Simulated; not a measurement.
# Cu5Sr, HSE06: a self-consistent calculation at fixed positions

Program: an electronic-structure code (development build), plane waves with its own PAW datasets. The cell is strained, with displaced atoms. It was generated, and needn't be a real material.

## Input

Lengths are in Å, energies in eV and positions fractional. Keys for the starting density, mixing and convergence are left out.

```yaml
crystal:
  lattice:
    - [5.157949, 0.005543, -0.039022]
    - [-2.574174, 4.467096, 0.031166]
    - [-0.030099, 0.010381, 4.026892]
  atoms:
    - { symbol: Cu, position: [0.334076, 0.673706, 0.007253] }
    - { symbol: Cu, position: [0.665572, 0.333715, 0.00362] }
    - { symbol: Sr, position: [0.984742, 0.000716, 0.987616] }
    - { symbol: Cu, position: [0.508633, 0.013902, 0.517537] }
    - { symbol: Cu, position: [0.484108, 0.495055, 0.516] }
    - { symbol: Cu, position: [0.993484, 0.491895, 0.521108] }
kpoints:
  mp_grid: { grid: [2, 2, 3], shift: [0, 0, 0] }
magnetization:
  spin_polarized: false
scf:
  occupations: { method: fermi_dirac, width: 0.0154 }
hamiltonian:
  pseudopotentials: { kind: paw }
  xc: hse06
basis:
  ecutwfc: 420
```

## Result

The hybrid ran on the mesh above. Its free energy and density were then corrected to a 4×4×5 mesh, by adding the change that a PBE run showed between the two meshes.

- Free energy: -36667.7543 eV per cell, -6111.2924 eV per atom (its zero depends on the PAW datasets)
- Valence electrons: 105
- k-points at the start of the run: 8
- Spin: not polarised

Electrons near each atom are the smooth valence density's integral over a sphere (radii in Å: Cu 1.40, Sr 1.40). The spheres may overlap, only waves up to 11 Å⁻¹ are summed, and the values aren't ionic charges.

| Atom | Electrons |
|---|---|
| Cu 1 | 18.69 |
| Cu 2 | 18.70 |
| Sr 3 | 8.15 |
| Cu 4 | 18.74 |
| Cu 5 | 18.72 |
| Cu 6 | 18.73 |

Long-wave Fourier components of the smooth valence density, as the integral over the cell of the density times exp(-iG·r), in electrons:

| h k l | d, Å | Re | Im |
|---|---|---|---|
| 1 0 0 | 4.472 | -26.9 | 0.55 |
| 0 1 0 | 4.470 | -26.2 | -2.50 |
| 1 -1 0 | 4.463 | -27.4 | 1.03 |
| 0 0 1 | 4.027 | -9.79 | 4.96 |
| 1 -1 -1 | 3.013 | 3.95 | 0.62 |
| 1 0 -1 | 3.008 | 4.74 | 0.79 |
| 0 1 1 | 2.999 | 5.70 | 1.79 |
| 0 1 -1 | 2.984 | 4.49 | 3.74 |
| 1 0 1 | 2.977 | 3.99 | 0.21 |
| 1 -1 1 | 2.967 | 4.22 | -1.80 |
| 1 1 0 | 2.583 | 17.4 | 2.18 |
| 2 -1 0 | 2.579 | 17.5 | -1.57 |
| 1 -2 0 | 2.578 | 17.3 | -1.29 |
| 2 0 0 | 2.236 | 27.6 | 2.67 |

This state isn't known to be the ground state.
